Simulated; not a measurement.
# Zr4As4, PBEsol: a self-consistent calculation at fixed positions

Program: an electronic-structure code (development build), plane waves with its own PAW datasets. The cell matches entry 9008970 of the Crystallography Open Database, at 0.989 times its volume per atom.

## Input

Lengths are in Å, energies in eV and positions fractional. Keys for the starting density, mixing and convergence are left out.

```yaml
crystal:
  lattice:
    - [3.78949961, 0.0, 0.0]
    - [-1.89474981, 3.2818023, 0.0]
    - [0.0, 0.0, 12.81795256]
  atoms:
    - { symbol: Zr, position: [0.33333, 0.66667, 0.117] }
    - { symbol: Zr, position: [0.66666, 0.33333, 0.617] }
    - { symbol: Zr, position: [0.33333, 0.66667, 0.383] }
    - { symbol: Zr, position: [0.66667, 0.33334, 0.883] }
    - { symbol: As, position: [0.0, 0.0, 0.0] }
    - { symbol: As, position: [0.0, 0.0, 0.5] }
    - { symbol: As, position: [0.66667, 0.33333, 0.25] }
    - { symbol: As, position: [0.33334, 0.66667, 0.75] }
kpoints:
  mp_grid: { grid: [6, 6, 2], shift: [0.0, 0.0, 0.0] }
magnetization:
  spin_polarized: false
scf:
  occupations: { method: fermi_dirac }
  lower_state_search: "off"
hamiltonian:
  pseudopotentials: { kind: paw }
  xc: pbesol
basis:
  ecutwfc: 420
```

## Result

- Free energy: -35776.4594 eV per cell, -4472.0574 eV per atom (its zero depends on the PAW datasets)
- Energy extrapolated to zero smearing: -35776.4207 eV per cell
- Valence electrons: 108
- k-points at the start of the run: 14
- Spin: not polarised

Electrons near each atom are the smooth valence density's integral over a sphere (radii in Å: Zr 1.40, As 1.40). The spheres may overlap, only waves up to 11 Å⁻¹ are summed, and the values aren't ionic charges.

| Atom | Electrons |
|---|---|
| Zr 1 | 10.12 |
| Zr 2 | 10.12 |
| Zr 3 | 10.12 |
| Zr 4 | 10.12 |
| As 5 | 14.55 |
| As 6 | 14.55 |
| As 7 | 14.32 |
| As 8 | 14.32 |

Long-wave Fourier components of the smooth valence density, as its integral over the cell times exp(-iG·r), in electrons:

| h k l | d, Å | Re | Im |
|---|---|---|---|
| 0 0 2 | 6.409 | 3.98 | 0.00 |
| 1 0 0 | 3.282 | -2.31 | 0.00 |
| 1 -1 0 | 3.282 | -2.31 | 0.00 |
| 0 1 0 | 3.282 | -2.31 | 0.00 |
| 0 0 4 | 3.204 | 17.4 | 0.00 |
| 1 0 1 | 3.179 | 3.51 | 0.00 |
| 1 0 -1 | 3.179 | -3.51 | 0.00 |
| 1 -1 1 | 3.179 | -3.51 | 0.00 |
| 1 -1 -1 | 3.179 | 3.51 | 0.00 |
| 0 1 1 | 3.179 | -3.51 | 0.00 |
| 0 1 -1 | 3.179 | 3.51 | 0.00 |
| 0 1 2 | 2.921 | 28.5 | 0.00 |
| 0 1 -2 | 2.921 | 28.5 | 0.00 |
| 1 0 2 | 2.921 | 28.5 | 0.00 |

This state isn't known to be the ground state.
